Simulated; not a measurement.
# Fe4Sb4S4, RPBE: a self-consistent calculation at fixed positions

Program: an electronic-structure code (development build), plane waves with its own PAW datasets. The cell is a slab in vacuum. It was generated, and needn't be a real material.

## Input

Lengths are in Å, energies in eV and positions fractional. Keys for the starting density, mixing and convergence are left out.

```yaml
crystal:
  lattice:
    - [5.921456, 0.0, 0.0]
    - [0.089639, 6.019876, 0.0]
    - [0.0, 0.0, 13.776871]
  atoms:
    - { symbol: Fe, position: [0.01776, 0.175434, 0.118725], spin: 4.0 }
    - { symbol: Fe, position: [0.517567, 0.626615, 0.07982], spin: 4.0 }
    - { symbol: Fe, position: [0.993447, 0.437927, 0.282627], spin: 4.0 }
    - { symbol: Fe, position: [0.495485, 0.999433, 0.318552], spin: 4.0 }
    - { symbol: Sb, position: [0.135777, 0.800235, 0.049948] }
    - { symbol: Sb, position: [0.640691, 0.005606, 0.145583] }
    - { symbol: Sb, position: [0.86529, 0.828037, 0.349241] }
    - { symbol: Sb, position: [0.370004, 0.624913, 0.254472] }
    - { symbol: S, position: [0.154125, 0.101697, 0.265622] }
    - { symbol: S, position: [0.646864, 0.335471, 0.332267] }
    - { symbol: S, position: [0.860312, 0.513553, 0.132779] }
    - { symbol: S, position: [0.350814, 0.28798, 0.069944] }
kpoints:
  mp_grid: { grid: [3, 3, 1], shift: [0.5, 0.5, 0.0] }
magnetization:
  spin_polarized: true
scf:
  occupations: { method: fermi_dirac }
hamiltonian:
  pseudopotentials: { kind: paw }
  xc: rpbe
basis:
  ecutwfc: 420
```

## Result

- Free energy: -47535.6966 eV per cell, -3961.3081 eV per atom (its zero depends on the PAW datasets)
- Energy extrapolated to zero smearing: -47535.5615 eV per cell
- Valence electrons: 148
- k-points at the start of the run: 5
- Spin: collinear
- Total spin moment of the cell: about 0.9 μB

Electrons near each atom are the smooth valence density's integral over a sphere (radii in Å: Fe 1.40, Sb 1.40, S 1.32). The spheres may overlap, only waves up to 11 Å⁻¹ are summed, and the values aren't ionic charges. The spin moments are the program's own, from other spheres that don't overlap.

| Atom | Electrons | Spin moment, μB |
|---|---|---|
| Fe 1 | 16.20 | -1.09 |
| Fe 2 | 15.90 | 1.70 |
| Fe 3 | 16.01 | -1.52 |
| Fe 4 | 16.05 | 1.56 |
| Sb 5 | 13.11 | 0.03 |
| Sb 6 | 13.20 | -0.03 |
| Sb 7 | 13.11 | 0.04 |
| Sb 8 | 13.19 | -0.02 |
| S 9 | 5.56 | 0.01 |
| S 10 | 5.42 | 0.02 |
| S 11 | 5.53 | 0.01 |
| S 12 | 5.42 | 0.02 |

Long-wave Fourier components of the smooth valence density, as the integral over the cell of the density times exp(-iG·r), in electrons:

| h k l | d, Å | Re | Im |
|---|---|---|---|
| 0 0 1 | 13.777 | 35.0 | -108 |
| 0 0 2 | 6.888 | -29.2 | -21.1 |
| 0 1 0 | 6.020 | 6.61 | 12.5 |
| 1 0 0 | 5.921 | 0.06 | 0.37 |
| 0 1 1 | 5.516 | 1.64 | -0.97 |
| 0 1 -1 | 5.516 | -6.53 | 7.70 |
| 1 0 1 | 5.440 | 3.70 | -10.0 |
| 1 0 -1 | 5.440 | -3.54 | -11.1 |
| 0 0 3 | 4.592 | 24.6 | -17.6 |
| 0 1 2 | 4.533 | -3.12 | 10.4 |
| 0 1 -2 | 4.533 | 7.10 | 5.83 |
| 1 0 2 | 4.490 | -5.23 | -4.11 |
| 1 0 -2 | 4.490 | 6.78 | -4.05 |
| 1 1 0 | 4.253 | -3.25 | -8.05 |

This state isn't known to be the ground state.
